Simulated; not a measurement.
# Os2B4CPd2Ge2, r2SCAN: a self-consistent calculation at fixed positions

Program: an electronic-structure code (development build), plane waves with its own PAW datasets. The cell is a stack of two films. It was generated, and needn't be a real material.

## Input

Lengths are in Å, energies in eV and positions fractional. Keys for the starting density, mixing and convergence are left out.

```yaml
crystal:
  lattice:
    - [3.393061, 0.014672, -0.007484]
    - [0.018594, 4.326225, 0.013302]
    - [-0.020286, 0.028453, 9.115375]
  atoms:
    - { symbol: Os, position: [0.041235, 0.320929, 0.163198] }
    - { symbol: Os, position: [0.54064, 0.813631, 0.049552] }
    - { symbol: B, position: [0.048426, 0.112149, 0.373652] }
    - { symbol: B, position: [0.023886, 0.498753, 0.36015] }
    - { symbol: B, position: [0.57414, 0.600291, 0.260032] }
    - { symbol: B, position: [0.560133, 0.000553, 0.257062] }
    - { symbol: C, position: [0.423341, 0.274276, 0.908686] }
    - { symbol: Pd, position: [0.940134, 0.282326, 0.642559] }
    - { symbol: Pd, position: [0.45575, 0.772479, 0.645842] }
    - { symbol: Ge, position: [0.395884, 0.278301, 0.509868] }
    - { symbol: Ge, position: [0.975803, 0.775783, 0.769625] }
kpoints:
  mp_grid: { grid: [5, 4, 2], shift: [0.0, 0.0, 0.0] }
magnetization:
  spin_polarized: false
scf:
  occupations: { method: fermi_dirac, width: 0.0282 }
  lower_state_search: "off"
hamiltonian:
  pseudopotentials: { kind: paw }
  xc: r2scan
basis:
  ecutwfc: 500
```

## Result

- Free energy: -46234.8798 eV per cell, -4203.1709 eV per atom (its zero depends on the PAW datasets)
- Energy extrapolated to zero smearing: -46234.8714 eV per cell
- Valence electrons: 112
- k-points at the start of the run: 22
- Spin: not polarised

Electrons near each atom are the smooth valence density's integral over a sphere (radii in Å: Os 1.40, B 1.15, C 1.06, Pd 1.40, Ge 1.40). The spheres may overlap, only waves up to 11 Å⁻¹ are summed, and the values aren't ionic charges.

| Atom | Electrons |
|---|---|
| Os 1 | 15.19 |
| Os 2 | 14.78 |
| B 3 | 3.33 |
| B 4 | 3.36 |
| B 5 | 3.24 |
| B 6 | 3.10 |
| C 7 | 3.16 |
| Pd 8 | 18.26 |
| Pd 9 | 18.30 |
| Ge 10 | 14.79 |
| Ge 11 | 14.26 |

Long-wave Fourier components of the smooth valence density, as its integral over the cell times exp(-iG·r), in electrons:

| h k l | d, Å | Re | Im |
|---|---|---|---|
| 0 0 1 | 9.115 | -11.5 | 16.0 |
| 0 0 2 | 4.558 | -5.90 | -37.8 |
| 0 1 0 | 4.326 | -2.12 | -2.72 |
| 0 1 1 | 3.918 | -9.88 | 19.0 |
| 0 1 -1 | 3.899 | 18.3 | 11.7 |
| 1 0 0 | 3.393 | -0.40 | -4.21 |
| 1 0 -1 | 3.184 | 3.53 | 2.99 |
| 1 0 1 | 3.175 | -0.42 | 9.15 |
| 0 1 2 | 3.147 | -1.40 | -8.37 |
| 0 1 -2 | 3.128 | 4.55 | -12.6 |
| 0 0 3 | 3.038 | 6.88 | -2.13 |
| 1 0 -2 | 2.727 | -24.9 | -7.00 |
| 1 0 2 | 2.716 | -23.6 | -4.19 |
| 1 1 0 | 2.681 | -12.6 | -16.0 |

This state isn't known to be the ground state.
